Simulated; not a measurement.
# Ti4O6, PBE: a self-consistent calculation at fixed positions

Program: an electronic-structure code (development build), plane waves with its own PAW datasets. The cell is strained, with displaced atoms. It was generated, and needn't be a real material.

## Input

Lengths are in Å, energies in eV and positions fractional. Keys for the starting density, mixing and convergence are left out.

```yaml
crystal:
  lattice:
    - [5.4120557, 0.00168009, 0.00214046]
    - [2.96247979, 4.52980385, 0.00701345]
    - [2.9632467, 1.60797777, 4.23167306]
  atoms:
    - { symbol: Ti, position: [0.09589249, 0.11153944, 0.09595288], spin: 1.0 }
    - { symbol: Ti, position: [0.40005263, 0.39910098, 0.39795593], spin: 1.0 }
    - { symbol: Ti, position: [0.91090024, 0.89724078, 0.89432221], spin: 1.0 }
    - { symbol: Ti, position: [0.5954784, 0.6038876, 0.59975458], spin: 1.0 }
    - { symbol: O, position: [0.69375909, 0.80355246, 0.24768749] }
    - { symbol: O, position: [0.2462851, 0.69755288, 0.79676576] }
    - { symbol: O, position: [0.79227942, 0.25414208, 0.70418617] }
    - { symbol: O, position: [0.30550874, 0.19590787, 0.75069547] }
    - { symbol: O, position: [0.75589893, 0.30011057, 0.20310748] }
    - { symbol: O, position: [0.19169383, 0.75115887, 0.30705775] }
kpoints:
  mp_grid: { grid: [4, 4, 4], shift: [0.0, 0.5, 0.5] }
magnetization:
  spin_polarized: true
scf:
  occupations: { method: gaussian, width: 0.0118 }
hamiltonian:
  pseudopotentials: { kind: paw }
  xc: pbe
basis:
  ecutwfc: 420
```

## Result

- Free energy: -13385.7350 eV per cell, -1338.5735 eV per atom (its zero depends on the PAW datasets)
- Energy extrapolated to zero smearing: -13385.7350 eV per cell
- Valence electrons: 84
- k-points at the start of the run: 32
- Spin: collinear, with every site's spin moment under 0.01 μB

Electrons near each atom are the smooth valence density's integral over a sphere (radii in Å: Ti 1.40, O 0.95). The spheres may overlap, only waves up to 11 Å⁻¹ are summed, and the values aren't ionic charges.

| Atom | Electrons |
|---|---|
| Ti 1 | 15.77 |
| Ti 2 | 15.48 |
| Ti 3 | 15.73 |
| Ti 4 | 15.74 |
| O 5 | 6.34 |
| O 6 | 6.52 |
| O 7 | 6.37 |
| O 8 | 6.40 |
| O 9 | 6.46 |
| O 10 | 6.29 |

Long-wave Fourier components of the smooth valence density, as its integral over the cell times exp(-iG·r), in electrons:

| h k l | d, Å | Re | Im |
|---|---|---|---|
| 1 1 1 | 4.524 | -0.79 | 0.18 |
| 1 0 0 | 4.236 | 0.32 | -0.37 |
| 0 1 0 | 4.232 | -0.26 | -0.27 |
| 0 0 1 | 4.228 | -0.19 | 0.44 |
| 0 1 1 | 3.728 | 18.6 | -0.52 |
| 1 0 1 | 3.722 | 20.5 | 0.02 |
| 1 1 0 | 3.721 | 19.5 | 0.05 |
| 1 2 1 | 2.700 | -29.6 | 0.17 |
| 2 1 1 | 2.700 | -28.7 | -0.41 |
| 1 1 2 | 2.698 | -29.6 | 0.07 |
| 1 -1 0 | 2.574 | 16.9 | -0.01 |
| 1 0 -1 | 2.572 | 17.3 | 0.06 |
| 0 1 -1 | 2.568 | 17.5 | -1.04 |
| 1 2 2 | 2.320 | 0.64 | 0.45 |

This state isn't known to be the ground state.
